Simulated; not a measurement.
# La4S4O4, a composed functional: a self-consistent calculation at fixed positions

Program: an electronic-structure code (development build), plane waves with its own PAW datasets. The cell matches entry 1000280 of the Crystallography Open Database, at 0.970 times its volume per atom.

## Input

Lengths are in Å, energies in eV and positions fractional. Keys for the starting density, mixing and convergence are left out.

```yaml
crystal:
  lattice:
    - [6.53977015, 2.94104079, 0.0]
    - [6.53977015, -2.94104079, 0.0]
    - [0.0, 0.0, -5.87713283]
  atoms:
    - { symbol: La, position: [0.3392, 0.3392, 0.0] }
    - { symbol: La, position: [0.1608, 0.1608, 0.5] }
    - { symbol: La, position: [0.6608, 0.6608, 0.0] }
    - { symbol: La, position: [0.8392, 0.8392, 0.5] }
    - { symbol: S, position: [0.375, 0.625, 0.6253] }
    - { symbol: S, position: [0.125, 0.875, 0.1253] }
    - { symbol: S, position: [0.625, 0.375, 0.3747] }
    - { symbol: S, position: [0.875, 0.125, 0.8747] }
    - { symbol: O, position: [0.4946, 0.0054, 0.75] }
    - { symbol: O, position: [0.0054, 0.4946, 0.25] }
    - { symbol: O, position: [0.5054, 0.9946, 0.25] }
    - { symbol: O, position: [0.9946, 0.5054, 0.75] }
kpoints:
  mp_grid: { grid: [4, 4, 3], shift: [0.5, 0.5, 0.5] }
magnetization:
  spin_polarized: false
scf:
  occupations: { method: cold, width: 0.0967 }
  lower_state_search: "off"
hamiltonian:
  pseudopotentials: { kind: paw }
  xc: { exchange: { pbe: 0.81, b88: 0.19 }, correlation: pbe }
basis:
  ecutwfc: 420
```

## Result

- Free energy: -30922.0589 eV per cell, -2576.8382 eV per atom (its zero depends on the PAW datasets)
- Energy extrapolated to zero smearing: -30922.0589 eV per cell
- Valence electrons: 92
- k-points at the start of the run: 12
- Spin: not polarised

Electrons near each atom are the smooth valence density's integral over a sphere (radii in Å: La 1.40, S 1.32, O 0.95). The spheres may overlap, only waves up to 11 Å⁻¹ are summed, and the values aren't ionic charges.

| Atom | Electrons |
|---|---|
| La 1 | 8.29 |
| La 2 | 8.29 |
| La 3 | 8.29 |
| La 4 | 8.29 |
| S 5 | 5.46 |
| S 6 | 5.46 |
| S 7 | 5.46 |
| S 8 | 5.46 |
| O 9 | 5.71 |
| O 10 | 5.71 |
| O 11 | 5.71 |
| O 12 | 5.71 |

Long-wave Fourier components of the smooth valence density, as its integral over the cell times exp(-iG·r), in electrons:

| h k l | d, Å | Re | Im |
|---|---|---|---|
| 1 1 0 | 6.540 | -17.6 | 0.00 |
| 0 1 1 | 3.962 | -5.21 | 0.00 |
| 0 1 -1 | 3.962 | -5.21 | 0.00 |
| 1 0 1 | 3.962 | -5.21 | 0.00 |
| 1 0 -1 | 3.962 | -5.21 | 0.00 |
| 2 2 0 | 3.270 | 19.6 | 0.00 |
| 1 2 1 | 3.009 | 21.4 | 0.00 |
| 1 2 -1 | 3.009 | 21.4 | 0.00 |
| 2 1 1 | 3.009 | 21.4 | 0.00 |
| 2 1 -1 | 3.009 | 21.4 | 0.00 |
| 1 -1 0 | 2.941 | -2.49 | 0.00 |
| 0 0 2 | 2.939 | -2.59 | 0.00 |
| 0 2 0 | 2.682 | 11.0 | 0.00 |
| 2 0 0 | 2.682 | 11.0 | 0.00 |

This state isn't known to be the ground state.
